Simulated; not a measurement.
# NdBaFe2O5, a composed functional: a self-consistent calculation at fixed positions

Program: an electronic-structure code (development build), plane waves with its own PAW datasets. The cell is strained, with displaced atoms. It was generated, and needn't be a real material.

## Input

Lengths are in Å, energies in eV and positions fractional. Keys for the starting density, mixing and convergence are left out.

```yaml
crystal:
  lattice:
    - [3.940117, -0.020564, 0.058496]
    - [-0.020499, 3.937658, -0.002089]
    - [0.112696, -0.004037, 7.582989]
  atoms:
    - { symbol: Nd, position: [0.006999, 0.984307, 0.50829] }
    - { symbol: Ba, position: [0.021491, 0.999291, 0.999824] }
    - { symbol: Fe, position: [0.501308, 0.50428, 0.259736] }
    - { symbol: Fe, position: [0.504229, 0.499769, 0.742079] }
    - { symbol: O, position: [0.513387, 0.486526, 0.005916] }
    - { symbol: O, position: [0.500453, 0.009338, 0.300154] }
    - { symbol: O, position: [0.498619, 0.999445, 0.694001] }
    - { symbol: O, position: [0.003784, 0.493917, 0.310018] }
    - { symbol: O, position: [0.999265, 0.499559, 0.697566] }
kpoints:
  mp_grid: { grid: [5, 5, 3], shift: [0.0, 0.0, 0.5] }
magnetization:
  spin_polarized: false
scf:
  occupations: { method: fermi_dirac }
  lower_state_search: "off"
hamiltonian:
  pseudopotentials: { kind: paw }
  xc:
    exchange: { pbe: { weight: 1.0, kappa: 0.789, mu: 0.2111 } }
    correlation: { pbe: { weight: 1.0, beta: 0.0511 } }
basis:
  ecutwfc: 420
```

## Result

- Free energy: -25082.5181 eV per cell, -2786.9465 eV per atom (its zero depends on the PAW datasets)
- Energy extrapolated to zero smearing: -25082.1270 eV per cell
- Valence electrons: 86
- k-points at the start of the run: 38
- Spin: not polarised

Electrons near each atom are the smooth valence density's integral over a sphere (radii in Å: Nd 1.40, Ba 1.40, Fe 1.40, O 0.95). The spheres may overlap, only waves up to 11 Å⁻¹ are summed, and the values aren't ionic charges.

| Atom | Electrons |
|---|---|
| Nd 1 | 11.54 |
| Ba 2 | 7.39 |
| Fe 3 | 16.17 |
| Fe 4 | 16.09 |
| O 5 | 5.64 |
| O 6 | 5.64 |
| O 7 | 5.66 |
| O 8 | 5.64 |
| O 9 | 5.66 |

Long-wave Fourier components of the smooth valence density, as the integral over the cell of the density times exp(-iG·r), in electrons:

| h k l | d, Å | Re | Im |
|---|---|---|---|
| 0 0 1 | 7.580 | -7.55 | 0.45 |
| 1 0 0 | 3.939 | -17.1 | -0.33 |
| 0 1 0 | 3.938 | -17.1 | 0.28 |
| 0 0 2 | 3.790 | -22.5 | -0.88 |
| 1 0 1 | 3.538 | -7.41 | 0.89 |
| 0 1 -1 | 3.495 | -6.50 | -1.45 |
| 0 1 1 | 3.493 | -6.82 | -0.61 |
| 1 0 -1 | 3.453 | -6.80 | -0.52 |
| 1 -1 0 | 2.799 | 17.8 | -2.10 |
| 1 0 2 | 2.772 | 26.4 | -0.56 |
| 1 1 0 | 2.770 | 17.7 | -0.60 |
| 0 1 -2 | 2.732 | 25.3 | 1.33 |
| 0 1 2 | 2.729 | 25.7 | -0.80 |
| 1 0 -2 | 2.691 | 25.5 | -0.59 |

This state isn't known to be the ground state. Spin polarisation was switched off, and a magnetic state may lie much lower.
